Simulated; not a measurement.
# Fe4C4O12, PBE: a self-consistent calculation at fixed positions

Program: an electronic-structure code (development build), plane waves with its own PAW datasets. The cell matches entry 9015534 of the Crystallography Open Database, at 0.999 times its volume per atom.

## Input

Lengths are in Å, energies in eV and positions fractional. Keys for the starting density, mixing and convergence are left out.

```yaml
crystal:
  lattice:
    - [0.0, 2.70924993, 10.28350928]
    - [-2.34628113, -1.35462496, 10.28350928]
    - [2.34628113, -1.35462496, 10.28350928]
  atoms:
    - { symbol: Fe, position: [0.0, 0.0, 0.0] }
    - { symbol: Fe, position: [0.5, 0.5, 0.5] }
    - { symbol: Fe, position: [0.25, 0.25, 0.25] }
    - { symbol: Fe, position: [0.75, 0.75, 0.75] }
    - { symbol: C, position: [0.125, 0.125, 0.125] }
    - { symbol: C, position: [0.625, 0.625, 0.625] }
    - { symbol: C, position: [0.375, 0.375, 0.375] }
    - { symbol: C, position: [0.875, 0.875, 0.875] }
    - { symbol: O, position: [0.125, 0.8505, 0.3995] }
    - { symbol: O, position: [0.625, 0.3505, 0.8995] }
    - { symbol: O, position: [0.3995, 0.125, 0.8505] }
    - { symbol: O, position: [0.8995, 0.625, 0.3505] }
    - { symbol: O, position: [0.3505, 0.8995, 0.625] }
    - { symbol: O, position: [0.8505, 0.3995, 0.125] }
    - { symbol: O, position: [0.375, 0.6495, 0.1005] }
    - { symbol: O, position: [0.875, 0.1495, 0.6005] }
    - { symbol: O, position: [0.1005, 0.375, 0.6495] }
    - { symbol: O, position: [0.6005, 0.875, 0.1495] }
    - { symbol: O, position: [0.1495, 0.6005, 0.875] }
    - { symbol: O, position: [0.6495, 0.1005, 0.375] }
kpoints:
  mp_grid: { grid: [5, 5, 5], shift: [0.0, 0.0, 0.0] }
magnetization:
  spin_polarized: true
scf:
  occupations: { method: fermi_dirac }
hamiltonian:
  pseudopotentials: { kind: paw }
  xc: pbe
basis:
  ecutwfc: 420
```

## Result

- Free energy: -25728.8341 eV per cell, -1286.4417 eV per atom (its zero depends on the PAW datasets)
- Energy extrapolated to zero smearing: -25728.6051 eV per cell
- Valence electrons: 152
- k-points at the start of the run: 63 (the crystal's symmetry wasn't imposed)
- Spin: collinear
- Total spin moment of the cell: about 0.0 μB

Electrons near each atom are the smooth valence density's integral over a sphere (radii in Å: Fe 1.40, C 1.06, O 0.95). The spheres may overlap, only waves up to 11 Å⁻¹ are summed, and the values aren't ionic charges. The spin moments are the program's own, from other spheres that don't overlap.

| Atom | Electrons | Spin moment, μB |
|---|---|---|
| Fe 1 | 15.30 | -3.36 |
| Fe 2 | 15.30 | -3.36 |
| Fe 3 | 15.30 | 3.36 |
| Fe 4 | 15.30 | 3.36 |
| C 5 | 5.94 | 0.00 |
| C 6 | 5.94 | 0.00 |
| C 7 | 5.94 | 0.00 |
| C 8 | 5.94 | 0.00 |
| O 9 | 5.97 | 0.00 |
| O 10 | 5.97 | 0.00 |
| O 11 | 5.97 | 0.00 |
| O 12 | 5.97 | 0.00 |
| O 13 | 5.97 | 0.00 |
| O 14 | 5.97 | 0.00 |
| O 15 | 5.97 | 0.00 |
| O 16 | 5.97 | 0.00 |
| O 17 | 5.97 | 0.00 |
| O 18 | 5.97 | 0.00 |
| O 19 | 5.97 | 0.00 |
| O 20 | 5.97 | 0.00 |

Long-wave Fourier components of the smooth valence density, as its integral over the cell times exp(-iG·r), in electrons:

| h k l | d, Å | Re | Im |
|---|---|---|---|
| 1 1 0 | 3.930 | -0.03 | 0.00 |
| 0 1 1 | 3.930 | 0.03 | 0.00 |
| 1 2 1 | 3.595 | 26.3 | 0.00 |
| 1 1 2 | 3.595 | 26.2 | 0.00 |
| 2 1 1 | 3.595 | 26.2 | 0.00 |
| 3 3 2 | 2.797 | 62.7 | 0.00 |
| 3 2 3 | 2.797 | 62.5 | 0.00 |
| 2 3 3 | 2.797 | 62.7 | 0.00 |
| 4 4 4 | 2.571 | -13.2 | 0.00 |
| 3 3 4 | 2.457 | 0.02 | 0.00 |
| 4 3 3 | 2.457 | -0.02 | 0.00 |
| 0 1 -1 | 2.346 | 26.0 | 0.00 |
| 1 0 -1 | 2.346 | 25.8 | 0.00 |
| 1 -1 0 | 2.346 | 25.9 | 0.00 |

This state isn't known to be the ground state.
